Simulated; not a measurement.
# F2, a composed functional: a self-consistent calculation at fixed positions

Program: an electronic-structure code (development build), plane waves with its own PAW datasets. The system is an isolated atom, molecule or cluster in a periodic box.

## Input

Lengths are in Å, energies in eV and positions fractional. Keys for the starting density, mixing and convergence are left out.

```yaml
crystal:
  lattice:
    - [9.267541, 0.0, 0.0]
    - [0.0, 11.17323, 0.0]
    - [0.0, 0.0, 8.68424]
  atoms:
    - { symbol: F, position: [0.264909, 0.959191, 0.930792] }
    - { symbol: F, position: [0.186881, 0.028637, 0.894602] }
kpoints:
  mp_grid: { grid: [1, 1, 1], shift: [0.0, 0.0, 0.0] }
magnetization:
  spin_polarized: false
scf:
  occupations: { method: fermi_dirac }
  lower_state_search: "off"
hamiltonian:
  pseudopotentials: { kind: paw }
  xc: { exchange: pbe, correlation: vwn5 }
basis:
  ecutwfc: 420
```

## Result

- Free energy: -1626.4150 eV per cell, -813.2075 eV per atom (its zero depends on the PAW datasets)
- Energy extrapolated to zero smearing: -1626.4150 eV per cell
- Valence electrons: 14
- k-points at the start of the run: 1
- Spin: not polarised

Electrons near each atom are the smooth valence density's integral over a sphere (radii in Å: F 0.96). The spheres may overlap, only waves up to 11 Å⁻¹ are summed, and the values aren't ionic charges.

| Atom | Electrons |
|---|---|
| F 1 | 7.61 |
| F 2 | 7.62 |

Long-wave Fourier components of the smooth valence density, as its integral over the cell times exp(-iG·r), in electrons:

| h k l | d, Å | Re | Im |
|---|---|---|---|
| 0 1 0 | 11.173 | 13.4 | 0.51 |
| 1 0 0 | 9.268 | 1.98 | -13.0 |
| 0 0 1 | 8.684 | 11.4 | 6.99 |
| 1 1 0 | 7.133 | 2.50 | -13.0 |
| 1 -1 0 | 7.133 | 1.34 | -11.8 |
| 0 1 1 | 6.857 | 10.9 | 7.28 |
| 0 1 -1 | 6.857 | 10.9 | -6.10 |
| 1 0 1 | 6.337 | 7.89 | -9.36 |
| 1 0 -1 | 6.337 | -5.01 | -12.0 |
| 0 2 0 | 5.587 | 11.6 | 0.89 |
| 1 1 1 | 5.512 | 8.54 | -9.38 |
| 1 1 -1 | 5.512 | -4.48 | -12.0 |
| 1 -1 1 | 5.512 | 6.57 | -8.44 |
| 1 -1 -1 | 5.512 | -5.07 | -10.9 |

This state isn't known to be the ground state.
